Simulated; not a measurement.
# MgPd, PBE: a self-consistent calculation at fixed positions

Program: an electronic-structure code (development build), plane waves with its own PAW datasets. The cell is a known structure type with other elements put in, at an estimated volume. It was generated, and needn't be a real material.

## Input

Lengths are in Å, energies in eV and positions fractional. Keys for the starting density, mixing and convergence are left out.

```yaml
crystal:
  lattice:
    - [3.175104, 0.0, 0.0]
    - [0.0, 3.175104, 0.0]
    - [0.0, 0.0, 3.175104]
  atoms:
    - { symbol: Mg, position: [0.5, 0.5, 0.5] }
    - { symbol: Pd, position: [0.0, 0.0, 0.0] }
kpoints:
  mp_grid: { grid: [6, 6, 6], shift: [0.5, 0.5, 0.5] }
magnetization:
  spin_polarized: false
scf:
  occupations: { method: fermi_dirac }
  lower_state_search: "off"
hamiltonian:
  pseudopotentials: { kind: paw }
  xc: pbe
basis:
  ecutwfc: 420
```

## Result

- Free energy: -8898.1053 eV per cell, -4449.0527 eV per atom (its zero depends on the PAW datasets)
- Energy extrapolated to zero smearing: -8898.0909 eV per cell
- Valence electrons: 28
- k-points at the start of the run: 10
- Spin: not polarised

Electrons near each atom are the smooth valence density's integral over a sphere (radii in Å: Mg 1.40, Pd 1.40). The spheres may overlap, only waves up to 11 Å⁻¹ are summed, and the values aren't ionic charges.

| Atom | Electrons |
|---|---|
| Mg 1 | 9.21 |
| Pd 2 | 17.30 |

Long-wave Fourier components of the smooth valence density, as its integral over the cell times exp(-iG·r), in electrons:

| h k l | d, Å | Re | Im |
|---|---|---|---|
| 0 0 1 | 3.175 | 4.89 | 0.00 |
| 0 1 0 | 3.175 | 4.89 | 0.00 |
| 1 0 0 | 3.175 | 4.89 | 0.00 |
| 0 1 1 | 2.245 | 14.8 | 0.00 |
| 0 1 -1 | 2.245 | 14.8 | 0.00 |
| 1 0 1 | 2.245 | 14.8 | 0.00 |
| 1 0 -1 | 2.245 | 14.8 | 0.00 |
| 1 1 0 | 2.245 | 14.8 | 0.00 |
| 1 -1 0 | 2.245 | 14.8 | 0.00 |
| 1 1 1 | 1.833 | 0.98 | 0.00 |
| 1 1 -1 | 1.833 | 0.98 | 0.00 |
| 1 -1 1 | 1.833 | 0.98 | 0.00 |
| 1 -1 -1 | 1.833 | 0.98 | 0.00 |
| 0 0 2 | 1.588 | 9.67 | 0.00 |

This state isn't known to be the ground state.
